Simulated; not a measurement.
# TbB2Ag2, PBE: a self-consistent calculation at fixed positions

Program: an electronic-structure code (development build), plane waves with its own PAW datasets. The cell is a known structure type with other elements put in, then strained and with its atoms displaced. It was generated, and needn't be a real material.

## Input

Lengths are in Å, energies in eV and positions fractional. Keys for the starting density, mixing and convergence are left out.

```yaml
crystal:
  lattice:
    - [0.032257, 3.911082, 5.7e-05]
    - [4.025492, 0.032257, 0.010234]
    - [2.01559, 1.971596, -4.821812]
  atoms:
    - { symbol: Tb, position: [0.007533, 0.936155, 0.034543] }
    - { symbol: B, position: [0.38908, 0.375577, 0.206543] }
    - { symbol: B, position: [0.632752, 0.635481, 0.7711] }
    - { symbol: Ag, position: [0.791461, 0.236242, 0.506684] }
    - { symbol: Ag, position: [0.330645, 0.765402, 0.48478] }
kpoints:
  mp_grid: { grid: [5, 5, 4], shift: [0.5, 0.5, 0.0] }
magnetization:
  spin_polarized: false
scf:
  occupations: { method: fermi_dirac }
  lower_state_search: "off"
hamiltonian:
  pseudopotentials: { kind: paw }
  xc: pbe
basis:
  ecutwfc: 420
```

## Result

- Free energy: -25429.9792 eV per cell, -5085.9958 eV per atom (its zero depends on the PAW datasets)
- Energy extrapolated to zero smearing: -25429.5653 eV per cell
- Valence electrons: 63
- k-points at the start of the run: 51
- Spin: not polarised

Electrons near each atom are the smooth valence density's integral over a sphere (radii in Å: Tb 1.40, B 1.15, Ag 1.40). The spheres may overlap, only waves up to 11 Å⁻¹ are summed, and the values aren't ionic charges.

| Atom | Electrons |
|---|---|
| Tb 1 | 16.87 |
| B 2 | 2.54 |
| B 3 | 2.54 |
| Ag 4 | 18.36 |
| Ag 5 | 18.37 |

Long-wave Fourier components of the smooth valence density, as its integral over the cell times exp(-iG·r), in electrons:

| h k l | d, Å | Re | Im |
|---|---|---|---|
| 0 0 1 | 4.827 | -16.1 | -4.10 |
| 0 1 0 | 3.722 | 12.5 | 5.35 |
| 0 1 1 | 3.708 | 9.45 | 2.36 |
| 1 0 1 | 3.625 | 11.3 | -4.02 |
| 1 0 0 | 3.624 | 7.44 | 0.85 |
| 1 1 1 | 2.828 | -8.97 | 9.90 |
| 1 -1 0 | 2.782 | -9.93 | 4.01 |
| 0 1 -1 | 2.520 | 5.73 | 5.81 |
| 0 1 2 | 2.507 | 9.54 | -0.31 |
| 1 0 2 | 2.485 | 9.69 | -4.61 |
| 1 0 -1 | 2.485 | 14.4 | -0.09 |
| 1 1 0 | 2.444 | 28.1 | -4.46 |
| 1 1 2 | 2.436 | 30.1 | -7.67 |
| 1 -1 1 | 2.414 | 27.3 | -13.1 |

This state isn't known to be the ground state.
